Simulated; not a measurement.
# I2O4Sr2Bi2, PBE: a self-consistent calculation at fixed positions

Program: an electronic-structure code (development build), plane waves with its own PAW datasets. The cell is strained, with displaced atoms. It was generated, and needn't be a real material.

## Input

Lengths are in Å, energies in eV and positions fractional. Keys for the starting density, mixing and convergence are left out.

```yaml
crystal:
  lattice:
    - [5.929079, 0.001782, 0.000762]
    - [2.962486, -6.838595, 0.02473]
    - [-0.000744, 0.02064, -5.783654]
  atoms:
    - { symbol: I, position: [0.74276, 0.508756, 0.768713] }
    - { symbol: I, position: [0.258428, 0.485421, 0.242938] }
    - { symbol: O, position: [0.243583, 0.000844, 0.992087] }
    - { symbol: O, position: [0.734996, 0.001323, 0.51615] }
    - { symbol: O, position: [0.767035, 0.989169, 0.000898] }
    - { symbol: O, position: [0.242367, 0.987863, 0.458421] }
    - { symbol: Sr, position: [0.388595, 0.219289, 0.751792] }
    - { symbol: Sr, position: [0.582743, 0.809738, 0.233999] }
    - { symbol: Bi, position: [0.059697, 0.860838, 0.770378] }
    - { symbol: Bi, position: [0.90618, 0.148574, 0.237809] }
kpoints:
  mp_grid: { grid: [4, 3, 3], shift: [0.5, 0.0, 0.5] }
magnetization:
  spin_polarized: false
scf:
  occupations: { method: cold, width: 0.0128 }
  lower_state_search: "off"
hamiltonian:
  pseudopotentials: { kind: paw }
  xc: pbe
total_charge: 1
basis:
  ecutwfc: 420
```

## Result

- Free energy: -49191.5899 eV per cell, -4919.1590 eV per atom (its zero depends on the PAW datasets)
- Energy extrapolated to zero smearing: -49191.5898 eV per cell
- Valence electrons: 107
- k-points at the start of the run: 18
- Spin: not polarised

Electrons near each atom are the smooth valence density's integral over a sphere (radii in Å: I 1.40, O 0.95, Sr 1.40, Bi 1.40). The spheres may overlap, only waves up to 11 Å⁻¹ are summed, and the values aren't ionic charges.

| Atom | Electrons |
|---|---|
| I 1 | 15.06 |
| I 2 | 15.06 |
| O 3 | 5.61 |
| O 4 | 5.55 |
| O 5 | 5.68 |
| O 6 | 5.54 |
| Sr 7 | 8.00 |
| Sr 8 | 8.11 |
| Bi 9 | 12.69 |
| Bi 10 | 12.64 |

Long-wave Fourier components of the smooth valence density, as its integral over the cell times exp(-iG·r), in electrons:

| h k l | d, Å | Re | Im |
|---|---|---|---|
| 0 1 0 | 6.839 | 13.2 | -0.66 |
| 0 0 1 | 5.784 | 5.82 | -0.79 |
| 1 0 0 | 5.441 | 7.66 | 1.07 |
| 1 1 0 | 5.439 | 9.68 | 1.64 |
| 0 1 -1 | 4.432 | 5.41 | 2.19 |
| 0 1 1 | 4.401 | -6.16 | -0.32 |
| 1 1 -1 | 3.968 | -6.01 | -0.58 |
| 1 0 1 | 3.968 | -8.07 | 2.49 |
| 1 0 -1 | 3.958 | 12.3 | -0.57 |
| 1 1 1 | 3.956 | 8.86 | -1.63 |
| 1 -1 0 | 3.615 | 10.0 | 0.96 |
| 1 2 0 | 3.613 | 11.5 | -0.08 |
| 0 2 0 | 3.420 | 28.4 | 4.03 |
| 1 -1 1 | 3.073 | 45.8 | 2.43 |

This state isn't known to be the ground state.
